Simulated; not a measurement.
# Sn3Sr, PBE: a self-consistent calculation at fixed positions

Program: an electronic-structure code (development build), plane waves with its own PAW datasets. The cell is a known structure type with other elements put in, then strained and with its atoms displaced. It was generated, and needn't be a real material.

## Input

Lengths are in Å, energies in eV and positions fractional. Keys for the starting density, mixing and convergence are left out.

```yaml
crystal:
  lattice:
    - [4.765215, 0.022255, -0.012945]
    - [0.022255, 4.532594, 0.003121]
    - [-0.013128, 0.003165, 4.656877]
  atoms:
    - { symbol: Sn, position: [0.496493, 0.523257, 0.119989] }
    - { symbol: Sn, position: [0.059005, 0.548928, 0.41371] }
    - { symbol: Sn, position: [0.476591, 0.956384, 0.457433] }
    - { symbol: Sr, position: [0.044638, 0.02998, 0.067389] }
kpoints:
  mp_grid: { grid: [4, 4, 4], shift: [0.0, 0.5, 0.5] }
magnetization:
  spin_polarized: false
scf:
  occupations: { method: fermi_dirac }
  lower_state_search: "off"
hamiltonian:
  pseudopotentials: { kind: paw }
  xc: pbe
basis:
  ecutwfc: 420
```

## Result

- Free energy: -21613.8104 eV per cell, -5403.4526 eV per atom (its zero depends on the PAW datasets)
- Energy extrapolated to zero smearing: -21613.7847 eV per cell
- Valence electrons: 52
- k-points at the start of the run: 32
- Spin: not polarised

Electrons near each atom are the smooth valence density's integral over a sphere (radii in Å: Sn 1.40, Sr 1.40). The spheres may overlap, only waves up to 11 Å⁻¹ are summed, and the values aren't ionic charges.

| Atom | Electrons |
|---|---|
| Sn 1 | 12.61 |
| Sn 2 | 12.60 |
| Sn 3 | 12.54 |
| Sr 4 | 8.36 |

Long-wave Fourier components of the smooth valence density, as the integral over the cell of the density times exp(-iG·r), in electrons:

| h k l | d, Å | Re | Im |
|---|---|---|---|
| 1 0 0 | 4.765 | -4.88 | -7.78 |
| 0 0 1 | 4.657 | -5.57 | -18.7 |
| 0 1 0 | 4.532 | -3.85 | 6.40 |
| 1 0 -1 | 3.340 | 2.20 | 0.52 |
| 1 0 1 | 3.321 | -3.42 | 4.58 |
| 1 1 0 | 3.300 | -1.62 | -1.49 |
| 1 -1 0 | 3.268 | -3.78 | 2.65 |
| 0 1 1 | 3.250 | -0.33 | 1.44 |
| 0 1 -1 | 3.246 | -5.28 | -10.3 |
| 1 1 -1 | 2.696 | 19.8 | -1.62 |
| 1 1 1 | 2.689 | 20.2 | -5.06 |
| 1 -1 -1 | 2.681 | 21.0 | 0.14 |
| 1 -1 1 | 2.669 | 23.3 | -1.56 |
| 2 0 0 | 2.382 | 20.1 | -4.01 |

This state isn't known to be the ground state.
